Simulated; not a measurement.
# V2F6K2, r2SCAN: a self-consistent calculation at fixed positions

Program: an electronic-structure code (development build), plane waves with its own PAW datasets. The cell is strained, with displaced atoms. It was generated, and needn't be a real material.

## Input

Lengths are in Å, energies in eV and positions fractional. Keys for the starting density, mixing and convergence are left out.

```yaml
crystal:
  lattice:
    - [8.192164, -0.013251, 0.019383]
    - [-0.006626, 4.121236, -0.002352]
    - [0.009691, -0.002352, 4.101829]
  atoms:
    - { symbol: V, position: [0.230793, 0.489484, 0.54231] }
    - { symbol: V, position: [0.754523, 0.497688, 0.475522] }
    - { symbol: F, position: [0.254039, 0.521776, 0.986194] }
    - { symbol: F, position: [0.749419, 0.520943, 0.965397] }
    - { symbol: F, position: [0.008148, 0.510837, 0.52621] }
    - { symbol: F, position: [0.502997, 0.501196, 0.504717] }
    - { symbol: F, position: [0.243315, 0.010979, 0.509432] }
    - { symbol: F, position: [0.754948, 0.013014, 0.504546] }
    - { symbol: K, position: [0.994085, 0.991359, 0.995299] }
    - { symbol: K, position: [0.490538, 0.994556, 0.033126] }
kpoints:
  mp_grid: { grid: [3, 5, 5], shift: [0.0, 0.5, 0.0] }
magnetization:
  spin_polarized: false
scf:
  occupations: { method: fermi_dirac }
  lower_state_search: "off"
hamiltonian:
  pseudopotentials: { kind: paw }
  xc: r2scan
total_charge: 2
basis:
  ecutwfc: 500
```

## Result

- Free energy: -13802.4041 eV per cell, -1380.2404 eV per atom (its zero depends on the PAW datasets)
- Energy extrapolated to zero smearing: -13802.1956 eV per cell
- Valence electrons: 84
- k-points at the start of the run: 38
- Spin: not polarised

Electrons near each atom are the smooth valence density's integral over a sphere (radii in Å: V 1.40, F 0.96, K 1.40). The spheres may overlap, only waves up to 11 Å⁻¹ are summed, and the values aren't ionic charges.

| Atom | Electrons |
|---|---|
| V 1 | 12.40 |
| V 2 | 11.90 |
| F 3 | 6.72 |
| F 4 | 6.69 |
| F 5 | 6.74 |
| F 6 | 6.67 |
| F 7 | 6.70 |
| F 8 | 6.69 |
| K 9 | 7.80 |
| K 10 | 7.79 |

Long-wave Fourier components of the smooth valence density, as its integral over the cell times exp(-iG·r), in electrons:

| h k l | d, Å | Re | Im |
|---|---|---|---|
| 1 0 0 | 8.192 | 1.96 | -0.29 |
| 0 1 0 | 4.121 | -18.8 | 0.96 |
| 0 0 1 | 4.102 | -18.7 | 3.60 |
| 2 0 0 | 4.096 | -18.6 | -1.29 |
| 1 -1 0 | 3.686 | -0.36 | -0.41 |
| 1 1 0 | 3.677 | -1.03 | 0.29 |
| 1 0 1 | 3.675 | 1.48 | 2.15 |
| 1 0 -1 | 3.661 | -4.86 | -2.78 |
| 2 -1 0 | 2.910 | 14.7 | 1.97 |
| 0 1 -1 | 2.909 | 14.7 | 6.89 |
| 0 1 1 | 2.906 | 14.5 | -1.06 |
| 2 0 1 | 2.905 | 15.2 | 0.67 |
| 2 1 0 | 2.901 | 14.4 | 3.68 |
| 2 0 -1 | 2.892 | 13.5 | 6.22 |

This state isn't known to be the ground state.
